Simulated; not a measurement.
# Cl4Be2, r2SCAN: a self-consistent calculation at fixed positions

Program: an electronic-structure code (development build), plane waves with its own PAW datasets. The cell is a known structure type with other elements put in, at an estimated volume. It was generated, and needn't be a real material.

## Input

Lengths are in Å, energies in eV and positions fractional. Keys for the starting density, mixing and convergence are left out.

```yaml
crystal:
  lattice:
    - [0.0, 0.0, 5.209608]
    - [5.200976, 0.0, 0.0]
    - [2.600488, 4.884169, -2.604804]
  atoms:
    - { symbol: Cl, position: [0.11811, 0.1032, 0.23622] }
    - { symbol: Cl, position: [0.88189, 0.8968, 0.76378] }
    - { symbol: Cl, position: [0.38189, 0.33942, 0.76378] }
    - { symbol: Cl, position: [0.61811, 0.66058, 0.23622] }
    - { symbol: Be, position: [0.25, 0.0, 0.0] }
    - { symbol: Be, position: [0.75, 0.0, 0.0] }
kpoints:
  mp_grid: { grid: [4, 4, 4], shift: [0.0, 0.0, 0.0] }
magnetization:
  spin_polarized: false
scf:
  occupations: { method: gaussian, width: 0.2789 }
  lower_state_search: "off"
hamiltonian:
  pseudopotentials: { kind: paw }
  xc: r2scan
basis:
  ecutwfc: 500
```

## Result

- Free energy: -4530.4094 eV per cell, -755.0682 eV per atom (its zero depends on the PAW datasets)
- Energy extrapolated to zero smearing: -4530.4094 eV per cell
- Valence electrons: 32
- k-points at the start of the run: 18
- Spin: not polarised

Electrons near each atom are the smooth valence density's integral over a sphere (radii in Å: Cl 1.28, Be 1.31). The spheres may overlap, only waves up to 11 Å⁻¹ are summed, and the values aren't ionic charges.

| Atom | Electrons |
|---|---|
| Cl 1 | 6.29 |
| Cl 2 | 6.29 |
| Cl 3 | 6.29 |
| Cl 4 | 6.29 |
| Be 5 | 2.27 |
| Be 6 | 2.27 |

Long-wave Fourier components of the smooth valence density, as its integral over the cell times exp(-iG·r), in electrons:

| h k l | d, Å | Re | Im |
|---|---|---|---|
| 0 0 1 | 4.884 | 4.11 | 0.00 |
| 0 1 0 | 4.591 | 4.78 | 0.00 |
| 0 1 1 | 4.591 | 4.78 | 0.00 |
| 1 1 1 | 2.939 | -13.3 | 0.00 |
| 1 1 -1 | 2.939 | 13.3 | 0.00 |
| 1 -1 0 | 2.939 | 13.3 | 0.00 |
| 1 -1 -2 | 2.939 | -13.3 | 0.00 |
| 0 1 2 | 2.760 | -0.80 | 0.00 |
| 0 1 -1 | 2.760 | -0.80 | 0.00 |
| 2 0 -1 | 2.605 | 10.6 | 0.00 |
| 0 2 1 | 2.600 | -9.55 | 0.00 |
| 0 0 2 | 2.442 | -8.98 | 0.00 |
| 2 0 0 | 2.298 | 0.55 | 0.00 |
| 2 0 -2 | 2.298 | 0.55 | 0.00 |

This state isn't known to be the ground state.
